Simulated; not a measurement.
# Cr4, PBEsol: a self-consistent calculation at fixed positions

Program: an electronic-structure code (development build), plane waves with its own PAW datasets. The cell is a known structure type with other elements put in, at an estimated volume, with no exact symmetry. It was generated, and needn't be a real material.

## Input

Lengths are in Å, energies in eV and positions fractional. Keys for the starting density, mixing and convergence are left out.

```yaml
crystal:
  lattice:
    - [-3.030649, 0.012769, 2.986999]
    - [3.020393, 0.013079, 2.976743]
    - [0.000155, 2.961795, 0.012924]
  atoms:
    - { symbol: Cr, position: [0.007774, 0.992385, 0.061171], spin: 1.98, spin_axis: [0.28293, -0.86671, 0.4108] }
    - { symbol: Cr, position: [0.005806, 0.533163, 0.455955], spin: 1.98, spin_axis: [0.51255, -0.66629, -0.54162] }
    - { symbol: Cr, position: [0.50556, 0.991483, 0.491546], spin: 1.98, spin_axis: [0.22962, 0.20042, -0.95242] }
    - { symbol: Cr, position: [0.548123, 0.509104, 0.991173], spin: 1.98, spin_axis: [-0.28293, 0.86671, -0.4108] }
kpoints:
  mp_grid: { grid: [4, 4, 6], shift: [0.0, 0.0, 0.5] }
magnetization:
  noncollinear: true
  spin_orbit: false
scf:
  occupations: { method: fermi_dirac }
hamiltonian:
  pseudopotentials: { kind: paw }
  xc: pbesol
basis:
  ecutwfc: 420
```

## Result

The moments were held by a constraint that the input above leaves out: spin_locking {"lock_directions": true}.

- Free energy: -13395.4266 eV per cell, -3348.8566 eV per atom (its zero depends on the PAW datasets)
- Energy extrapolated to zero smearing: -13395.3724 eV per cell
- Valence electrons: 56
- k-points at the start of the run: 48
- Spin: spinor wavefunctions, with every site's spin moment under 0.01 μB

Electrons near each atom are the smooth valence density's integral over a sphere (radii in Å: Cr 1.40). The spheres may overlap, only waves up to 11 Å⁻¹ are summed, and the values aren't ionic charges.

| Atom | Electrons |
|---|---|
| Cr 1 | 13.66 |
| Cr 2 | 13.68 |
| Cr 3 | 13.58 |
| Cr 4 | 13.60 |

Long-wave Fourier components of the smooth valence density, as its integral over the cell times exp(-iG·r), in electrons:

| h k l | d, Å | Re | Im |
|---|---|---|---|
| 1 0 0 | 4.255 | 0.51 | 2.82 |
| 0 1 0 | 4.240 | 0.24 | 4.15 |
| 1 -1 0 | 3.026 | -0.15 | -4.03 |
| 1 1 0 | 2.982 | -0.32 | -1.21 |
| 0 0 1 | 2.962 | -0.33 | -6.07 |
| 1 0 1 | 2.438 | -0.27 | -3.19 |
| 0 1 1 | 2.435 | -0.40 | -2.93 |
| 1 0 -1 | 2.424 | 0.41 | 7.17 |
| 0 1 -1 | 2.421 | -1.62 | 0.52 |
| 2 0 0 | 2.127 | 26.6 | -5.63 |
| 0 2 0 | 2.120 | 27.0 | -2.19 |
| 1 -1 -1 | 2.117 | 27.1 | -1.79 |
| 1 -1 1 | 2.116 | 26.1 | -1.75 |
| 1 1 1 | 2.111 | 26.8 | -3.96 |
